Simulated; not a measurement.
# As2O6Ba6B2, r2SCAN: a self-consistent calculation at fixed positions

Program: an electronic-structure code (development build), plane waves with its own PAW datasets. The cell is a slab in vacuum. It was generated, and needn't be a real material.

## Input

Lengths are in Å, energies in eV and positions fractional. Keys for the starting density, mixing and convergence are left out.

```yaml
crystal:
  lattice:
    - [5.540308, 0.0, 0.0]
    - [-3.554228, -14.570391, 0.0]
    - [0.0, 0.0, 22.13271341]
  atoms:
    - { symbol: As, position: [0.718079, 0.077915, 0.53358996] }
    - { symbol: As, position: [0.937068, 0.526086, 0.42583579] }
    - { symbol: O, position: [0.860181, 0.802441, 0.48637523] }
    - { symbol: O, position: [0.154798, 0.350241, 0.58065466] }
    - { symbol: O, position: [0.122231, 0.845679, 0.57113003] }
    - { symbol: O, position: [0.61152, 0.355703, 0.58126193] }
    - { symbol: O, position: [0.314606, 0.803411, 0.48348317] }
    - { symbol: O, position: [0.349045, 0.303664, 0.48643768] }
    - { symbol: Ba, position: [0.625493, 0.901702, 0.4105335] }
    - { symbol: Ba, position: [0.941585, 0.506715, 0.5894665] }
    - { symbol: Ba, position: [0.508412, 0.641656, 0.47681471] }
    - { symbol: Ba, position: [0.23901, 0.123516, 0.44255863] }
    - { symbol: B, position: [0.326584, 0.325981, 0.54664119] }
    - { symbol: B, position: [0.077035, 0.807743, 0.51520395] }
    - { symbol: Ba, position: [0.622464, 0.852839, 0.58853981] }
    - { symbol: Ba, position: [0.809936, 0.29688, 0.48016258] }
kpoints:
  mp_grid: { grid: [4, 2, 1], shift: [0.0, 0.0, 0.0] }
magnetization:
  spin_polarized: false
scf:
  occupations: { method: fermi_dirac }
hamiltonian:
  pseudopotentials: { kind: paw }
  xc: r2scan
basis:
  ecutwfc: 500
```

## Result

- Free energy: -49252.0265 eV per cell, -3078.2517 eV per atom (its zero depends on the PAW datasets)
- Energy extrapolated to zero smearing: -49251.8687 eV per cell
- Valence electrons: 132
- k-points at the start of the run: 6
- Spin: not polarised

Electrons near each atom are the smooth valence density's integral over a sphere (radii in Å: As 1.40, O 0.95, Ba 1.40, B 1.15). The spheres may overlap, only waves up to 11 Å⁻¹ are summed, and the values aren't ionic charges.

| Atom | Electrons |
|---|---|
| As 1 | 13.81 |
| As 2 | 13.79 |
| O 3 | 5.88 |
| O 4 | 5.83 |
| O 5 | 5.84 |
| O 6 | 5.59 |
| O 7 | 5.75 |
| O 8 | 5.84 |
| Ba 9 | 7.31 |
| Ba 10 | 7.32 |
| Ba 11 | 7.31 |
| Ba 12 | 7.31 |
| B 13 | 4.60 |
| B 14 | 5.07 |
| Ba 15 | 7.31 |
| Ba 16 | 7.35 |

Long-wave Fourier components of the smooth valence density, as its integral over the cell times exp(-iG·r), in electrons:

| h k l | d, Å | Re | Im |
|---|---|---|---|
| 0 0 1 | 22.133 | -121 | 3.47 |
| 0 1 0 | 14.570 | -1.92 | 1.33 |
| 0 1 1 | 12.170 | 3.76 | -0.58 |
| 0 1 -1 | 12.170 | -2.01 | -0.49 |
| 0 0 2 | 11.066 | 90.9 | -5.39 |
| 0 1 2 | 8.813 | -3.23 | -2.75 |
| 0 1 -2 | 8.813 | 7.28 | 0.17 |
| 0 0 3 | 7.378 | -52.8 | 4.65 |
| 0 2 0 | 7.285 | -0.93 | 18.4 |
| 0 2 1 | 6.920 | -7.36 | -19.3 |
| 0 2 -1 | 6.920 | 13.4 | -11.5 |
| 0 1 3 | 6.582 | 0.71 | 7.75 |
| 0 1 -3 | 6.582 | -12.7 | -1.96 |
| 0 2 2 | 6.085 | 9.30 | 13.7 |

This state isn't known to be the ground state.
